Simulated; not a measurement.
# Se4Na4K4, PBE: a self-consistent calculation at fixed positions

Program: an electronic-structure code (development build), plane waves with its own PAW datasets. The cell is disordered. It was generated, and needn't be a real material.

## Input

Lengths are in Å, energies in eV and positions fractional. Keys for the starting density, mixing and convergence are left out.

```yaml
crystal:
  lattice:
    - [6.678283, 1.300893, -0.67364]
    - [-0.565841, 6.302929, 1.605594]
    - [0.18131, 0.592345, 8.053243]
  atoms:
    - { symbol: Se, position: [0.384524, 0.616122, 0.414771] }
    - { symbol: Se, position: [0.669374, 0.77226, 0.251773] }
    - { symbol: Se, position: [0.735215, 0.563537, 0.930567] }
    - { symbol: Se, position: [0.497902, 0.90303, 0.53702] }
    - { symbol: Na, position: [0.306206, 0.438313, 0.764887] }
    - { symbol: Na, position: [0.75479, 0.512087, 0.601827] }
    - { symbol: Na, position: [0.370424, 0.671155, 0.037028] }
    - { symbol: Na, position: [0.472533, 0.182547, 0.191793] }
    - { symbol: K, position: [0.024984, 0.89686, 0.633042] }
    - { symbol: K, position: [0.660422, 0.044301, 0.870707] }
    - { symbol: K, position: [0.037837, 0.40582, 0.321667] }
    - { symbol: K, position: [0.058408, 0.959346, 0.183956] }
kpoints:
  mp_grid: { grid: [3, 3, 3], shift: [0.5, 0.0, 0.0] }
magnetization:
  spin_polarized: false
scf:
  occupations: { method: fermi_dirac }
  lower_state_search: "off"
hamiltonian:
  pseudopotentials: { kind: paw }
  xc: pbe
basis:
  ecutwfc: 420
```

## Result

- Free energy: -33976.0027 eV per cell, -2831.3336 eV per atom (its zero depends on the PAW datasets)
- Energy extrapolated to zero smearing: -33975.9057 eV per cell
- Valence electrons: 136
- k-points at the start of the run: 14
- Spin: not polarised

Electrons near each atom are the smooth valence density's integral over a sphere (radii in Å: Se 1.40, Na 1.40, K 1.40). The spheres may overlap, only waves up to 11 Å⁻¹ are summed, and the values aren't ionic charges.

| Atom | Electrons |
|---|---|
| Se 1 | 15.09 |
| Se 2 | 15.11 |
| Se 3 | 14.94 |
| Se 4 | 14.98 |
| Na 5 | 8.28 |
| Na 6 | 8.38 |
| Na 7 | 8.35 |
| Na 8 | 8.33 |
| K 9 | 7.84 |
| K 10 | 7.91 |
| K 11 | 7.88 |
| K 12 | 7.90 |

Long-wave Fourier components of the smooth valence density, as the integral over the cell of the density times exp(-iG·r), in electrons:

| h k l | d, Å | Re | Im |
|---|---|---|---|
| 0 0 1 | 7.637 | -8.87 | -12.0 |
| 1 0 0 | 6.790 | -32.7 | 11.6 |
| 0 1 0 | 6.168 | -12.3 | 35.6 |
| 0 1 1 | 5.789 | 3.73 | -15.0 |
| 1 0 -1 | 5.319 | 11.1 | 8.02 |
| 1 0 1 | 4.860 | 0.04 | 16.5 |
| 1 1 0 | 4.810 | -8.21 | -14.9 |
| 1 1 1 | 4.460 | -2.63 | 11.4 |
| 1 -1 0 | 4.355 | 9.10 | 15.2 |
| 1 -1 -1 | 4.352 | -2.95 | -10.9 |
| 0 1 -1 | 4.187 | -12.3 | -3.11 |
| 0 1 2 | 3.844 | -6.45 | -8.48 |
| 0 0 2 | 3.818 | 0.00 | 1.78 |
| 1 1 -1 | 3.767 | 5.96 | 0.39 |

This state isn't known to be the ground state.
